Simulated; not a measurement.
# Cs4Ge2S8, r2SCAN: a self-consistent calculation at fixed positions

Program: an electronic-structure code (development build), plane waves with its own PAW datasets. The cell is strained, with displaced atoms. It was generated, and needn't be a real material.

## Input

Lengths are in Å, energies in eV and positions fractional. Keys for the starting density, mixing and convergence are left out.

```yaml
crystal:
  lattice:
    - [0.143053, 7.381034, -0.067208]
    - [6.93513, -3.547532, 0.188239]
    - [-2.096264, 3.725478, -8.118615]
  atoms:
    - { symbol: Cs, position: [0.165888, 0.039673, 0.711558] }
    - { symbol: Cs, position: [0.843974, 0.960544, 0.284376] }
    - { symbol: Cs, position: [0.414984, 0.681181, 0.847548] }
    - { symbol: Cs, position: [0.582774, 0.305894, 0.151348] }
    - { symbol: Ge, position: [0.161903, 0.61128, 0.303347] }
    - { symbol: Ge, position: [0.848763, 0.39207, 0.700949] }
    - { symbol: S, position: [0.316091, 0.885435, 0.260066] }
    - { symbol: S, position: [0.686164, 0.102674, 0.7272] }
    - { symbol: S, position: [0.113367, 0.356069, 0.106358] }
    - { symbol: S, position: [0.869287, 0.646078, 0.896218] }
    - { symbol: S, position: [0.32279, 0.626629, 0.468975] }
    - { symbol: S, position: [0.16734, 0.38367, 0.532576] }
    - { symbol: S, position: [0.674165, 0.375711, 0.529449] }
    - { symbol: S, position: [0.834926, 0.625284, 0.468742] }
kpoints:
  mp_grid: { grid: [3, 3, 3], shift: [0.5, 0.0, 0.5] }
magnetization:
  spin_polarized: false
scf:
  occupations: { method: fermi_dirac }
  lower_state_search: "off"
hamiltonian:
  pseudopotentials: { kind: paw }
  xc: r2scan
basis:
  ecutwfc: 500
```

## Result

- Free energy: -38608.8407 eV per cell, -2757.7743 eV per atom (its zero depends on the PAW datasets)
- Energy extrapolated to zero smearing: -38608.8407 eV per cell
- Valence electrons: 112
- k-points at the start of the run: 14
- Spin: not polarised

Electrons near each atom are the smooth valence density's integral over a sphere (radii in Å: Cs 1.40, Ge 1.40, S 1.32). The spheres may overlap, only waves up to 11 Å⁻¹ are summed, and the values aren't ionic charges.

| Atom | Electrons |
|---|---|
| Cs 1 | 6.69 |
| Cs 2 | 6.69 |
| Cs 3 | 6.70 |
| Cs 4 | 6.70 |
| Ge 5 | 13.74 |
| Ge 6 | 13.64 |
| S 7 | 5.51 |
| S 8 | 5.44 |
| S 9 | 5.46 |
| S 10 | 5.49 |
| S 11 | 5.71 |
| S 12 | 5.71 |
| S 13 | 5.61 |
| S 14 | 5.63 |

Long-wave Fourier components of the smooth valence density, as its integral over the cell times exp(-iG·r), in electrons:

| h k l | d, Å | Re | Im |
|---|---|---|---|
| 0 0 1 | 8.034 | -16.5 | -0.04 |
| 0 1 0 | 6.723 | -24.2 | 0.58 |
| 1 0 0 | 6.370 | 13.2 | -0.38 |
| 1 -1 1 | 6.234 | 13.4 | 0.19 |
| 0 1 -1 | 6.060 | -4.10 | 0.13 |
| 1 0 1 | 5.855 | -23.5 | 0.72 |
| 1 -1 0 | 5.626 | -24.4 | 0.73 |
| 0 1 1 | 4.564 | 19.2 | -0.68 |
| 1 -1 2 | 4.434 | 10.4 | 0.18 |
| 1 0 -1 | 4.423 | 10.8 | 0.28 |
| 1 1 0 | 4.018 | 6.88 | 0.16 |
| 0 0 2 | 4.017 | -20.9 | -0.39 |
| 0 1 -2 | 3.974 | 17.9 | 1.18 |
| 1 0 2 | 3.932 | 1.13 | 0.18 |

This state isn't known to be the ground state.
